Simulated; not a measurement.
# Si3Pr2, PBE: a self-consistent calculation at fixed positions

Program: an electronic-structure code (development build), plane waves with its own PAW datasets. The cell is a crystal's, with a point defect. It was generated, and needn't be a real material.

## Input

Lengths are in Å, energies in eV and positions fractional. Keys for the starting density, mixing and convergence are left out.

```yaml
crystal:
  lattice:
    - [0.081765, 4.31772, -0.016135]
    - [4.26709, 0.081765, 0.052679]
    - [2.087624, 2.226329, -6.789992]
  atoms:
    - { symbol: Si, position: [0.430684, 0.407478, 0.176082] }
    - { symbol: Si, position: [0.189732, 0.698657, 0.660448] }
    - { symbol: Si, position: [0.570281, 0.580778, 0.827115] }
    - { symbol: Pr, position: [0.958411, 0.965321, 0.006831] }
    - { symbol: Pr, position: [0.745498, 0.272041, 0.506754] }
kpoints:
  mp_grid: { grid: [5, 5, 3], shift: [0.5, 0.0, 0.5] }
magnetization:
  spin_polarized: false
scf:
  occupations: { method: fermi_dirac, width: 0.0416 }
  lower_state_search: "off"
hamiltonian:
  pseudopotentials: { kind: paw }
  xc: pbe
basis:
  ecutwfc: 420
```

## Result

- Free energy: -15777.4639 eV per cell, -3155.4928 eV per atom (its zero depends on the PAW datasets)
- Energy extrapolated to zero smearing: -15777.3498 eV per cell
- Valence electrons: 38
- k-points at the start of the run: 38
- Spin: not polarised

Electrons near each atom are the smooth valence density's integral over a sphere (radii in Å: Si 1.40, Pr 1.40). The spheres may overlap, only waves up to 11 Å⁻¹ are summed, and the values aren't ionic charges.

| Atom | Electrons |
|---|---|
| Si 1 | 3.23 |
| Si 2 | 3.33 |
| Si 3 | 3.50 |
| Pr 4 | 10.37 |
| Pr 5 | 10.39 |

Long-wave Fourier components of the smooth valence density, as its integral over the cell times exp(-iG·r), in electrons:

| h k l | d, Å | Re | Im |
|---|---|---|---|
| 0 0 1 | 6.806 | 1.23 | 2.67 |
| 1 0 1 | 4.123 | 5.58 | -4.38 |
| 1 0 0 | 4.104 | 4.37 | 7.98 |
| 0 1 0 | 4.098 | 2.44 | -4.40 |
| 0 1 1 | 4.040 | 4.41 | 7.53 |
| 0 0 2 | 3.403 | 10.6 | -2.52 |
| 0 1 -1 | 3.147 | 7.71 | 7.11 |
| 1 0 2 | 3.140 | 5.52 | 7.05 |
| 1 0 -1 | 3.114 | 4.87 | -3.82 |
| 1 1 1 | 3.093 | 0.60 | 3.81 |
| 0 1 2 | 3.069 | 5.67 | -4.83 |
| 1 -1 0 | 2.977 | 0.95 | -0.82 |
| 1 1 0 | 2.829 | 11.3 | 2.26 |
| 1 1 2 | 2.803 | 10.3 | 0.24 |

This state isn't known to be the ground state.
